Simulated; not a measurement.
# Rh4C2, a composed functional: a self-consistent calculation at fixed positions

Program: an electronic-structure code (development build), plane waves with its own PAW datasets. The cell is a known structure type with other elements put in, then strained and with its atoms displaced. It was generated, and needn't be a real material.

## Input

Lengths are in Å, energies in eV and positions fractional. Keys for the starting density, mixing and convergence are left out.

```yaml
crystal:
  lattice:
    - [3.124029, -0.001713, 0.001269]
    - [-0.002629, 4.789693, -0.000565]
    - [0.001915, -0.000555, 4.708802]
  atoms:
    - { symbol: Rh, position: [0.007549, 0.346627, 0.256079] }
    - { symbol: Rh, position: [0.504561, 0.157881, 0.750252] }
    - { symbol: Rh, position: [0.978351, 0.655837, 0.754316] }
    - { symbol: Rh, position: [0.511703, 0.857392, 0.248393] }
    - { symbol: C, position: [0.983826, 0.99571, 0.982883] }
    - { symbol: C, position: [0.536071, 0.509078, 0.50894] }
kpoints:
  mp_grid: { grid: [6, 4, 4], shift: [0.5, 0.5, 0.0] }
magnetization:
  spin_polarized: false
scf:
  occupations: { method: fermi_dirac }
  lower_state_search: "off"
hamiltonian:
  pseudopotentials: { kind: paw }
  xc: { exchange: { rpbe: 0.24, slater: 0.76 }, correlation: pbesol }
basis:
  ecutwfc: 420
```

## Result

- Free energy: -25605.8895 eV per cell, -4267.6482 eV per atom (its zero depends on the PAW datasets)
- Energy extrapolated to zero smearing: -25605.8336 eV per cell
- Valence electrons: 76
- k-points at the start of the run: 48
- Spin: not polarised

Electrons near each atom are the smooth valence density's integral over a sphere (radii in Å: Rh 1.40, C 1.06). The spheres may overlap, only waves up to 11 Å⁻¹ are summed, and the values aren't ionic charges.

| Atom | Electrons |
|---|---|
| Rh 1 | 16.50 |
| Rh 2 | 16.64 |
| Rh 3 | 16.73 |
| Rh 4 | 16.54 |
| C 5 | 4.05 |
| C 6 | 4.03 |

Long-wave Fourier components of the smooth valence density, as its integral over the cell times exp(-iG·r), in electrons:

| h k l | d, Å | Re | Im |
|---|---|---|---|
| 0 1 0 | 4.790 | 0.61 | -0.40 |
| 0 0 1 | 4.709 | 0.00 | 0.50 |
| 0 1 -1 | 3.358 | 5.47 | 1.25 |
| 0 1 1 | 3.357 | 4.68 | 0.01 |
| 1 0 0 | 3.124 | -0.03 | 2.92 |
| 1 -1 0 | 2.618 | -15.9 | -0.64 |
| 1 1 0 | 2.615 | -19.5 | 0.40 |
| 1 0 1 | 2.604 | 2.11 | -0.17 |
| 1 0 -1 | 2.602 | 4.79 | -0.18 |
| 0 2 0 | 2.395 | -8.11 | 0.51 |
| 0 0 2 | 2.354 | -30.0 | 1.12 |
| 1 -1 1 | 2.289 | 27.3 | 0.95 |
| 1 -1 -1 | 2.287 | -27.2 | -0.97 |
| 1 1 1 | 2.287 | -25.0 | 2.05 |

This state isn't known to be the ground state.
